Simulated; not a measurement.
# ReBa2O6Ca, PBEsol: a self-consistent calculation at fixed positions

Program: an electronic-structure code (development build), plane waves with its own PAW datasets. The cell is strained, with displaced atoms. It was generated, and needn't be a real material.

## Input

Lengths are in Å, energies in eV and positions fractional. Keys for the starting density, mixing and convergence are left out.

```yaml
crystal:
  lattice:
    - [0.018129, 5.802011, 0.056494]
    - [5.819171, 0.018129, -0.021516]
    - [2.933931, 2.869947, -4.112995]
  atoms:
    - { symbol: Re, position: [0.986428, 0.008731, 0.991549] }
    - { symbol: Ba, position: [0.742182, 0.243039, 0.499668] }
    - { symbol: Ba, position: [0.247582, 0.750917, 0.506118] }
    - { symbol: O, position: [0.272134, 0.202944, 0.992228] }
    - { symbol: O, position: [0.228844, 0.757202, 0.000427] }
    - { symbol: O, position: [0.749041, 0.792079, 0.989503] }
    - { symbol: O, position: [0.782431, 0.259934, 0.003366] }
    - { symbol: O, position: [0.234762, 0.229602, 0.526346] }
    - { symbol: O, position: [0.764579, 0.780265, 0.460201] }
    - { symbol: Ca, position: [0.510425, 0.498145, 0.001272] }
kpoints:
  mp_grid: { grid: [4, 4, 4], shift: [0.5, 0.0, 0.5] }
magnetization:
  spin_polarized: false
scf:
  occupations: { method: gaussian, width: 0.0953 }
  lower_state_search: "off"
hamiltonian:
  pseudopotentials: { kind: paw }
  xc: pbesol
basis:
  ecutwfc: 420
```

## Result

- Free energy: -27631.5300 eV per cell, -2763.1530 eV per atom (its zero depends on the PAW datasets)
- Energy extrapolated to zero smearing: -27631.5172 eV per cell
- Valence electrons: 81
- k-points at the start of the run: 32
- Spin: not polarised

Electrons near each atom are the smooth valence density's integral over a sphere (radii in Å: Re 1.40, Ba 1.40, O 0.95, Ca 1.40). The spheres may overlap, only waves up to 11 Å⁻¹ are summed, and the values aren't ionic charges.

| Atom | Electrons |
|---|---|
| Re 1 | 14.58 |
| Ba 2 | 7.40 |
| Ba 3 | 7.39 |
| O 4 | 5.66 |
| O 5 | 5.66 |
| O 6 | 5.74 |
| O 7 | 5.75 |
| O 8 | 5.71 |
| O 9 | 5.69 |
| Ca 10 | 9.11 |

Long-wave Fourier components of the smooth valence density, as the integral over the cell of the density times exp(-iG·r), in electrons:

| h k l | d, Å | Re | Im |
|---|---|---|---|
| 1 0 0 | 4.791 | 5.42 | 1.33 |
| 0 1 1 | 4.774 | 6.29 | 0.19 |
| 0 1 0 | 4.740 | 8.51 | -0.69 |
| 1 0 1 | 4.704 | 6.19 | 1.94 |
| 0 0 1 | 4.130 | 17.3 | 0.73 |
| 1 1 1 | 4.121 | 17.0 | -0.89 |
| 1 -1 0 | 4.095 | 16.4 | 0.10 |
| 1 -1 -1 | 2.936 | 10.6 | -0.86 |
| 1 1 0 | 2.930 | 11.3 | 0.19 |
| 0 2 1 | 2.909 | 12.2 | -0.02 |
| 1 1 2 | 2.905 | 10.9 | -1.25 |
| 2 0 1 | 2.901 | 11.3 | 3.01 |
| 1 -1 1 | 2.881 | 10.4 | 0.07 |
| 1 0 -1 | 2.506 | 0.05 | 0.62 |

This state isn't known to be the ground state.
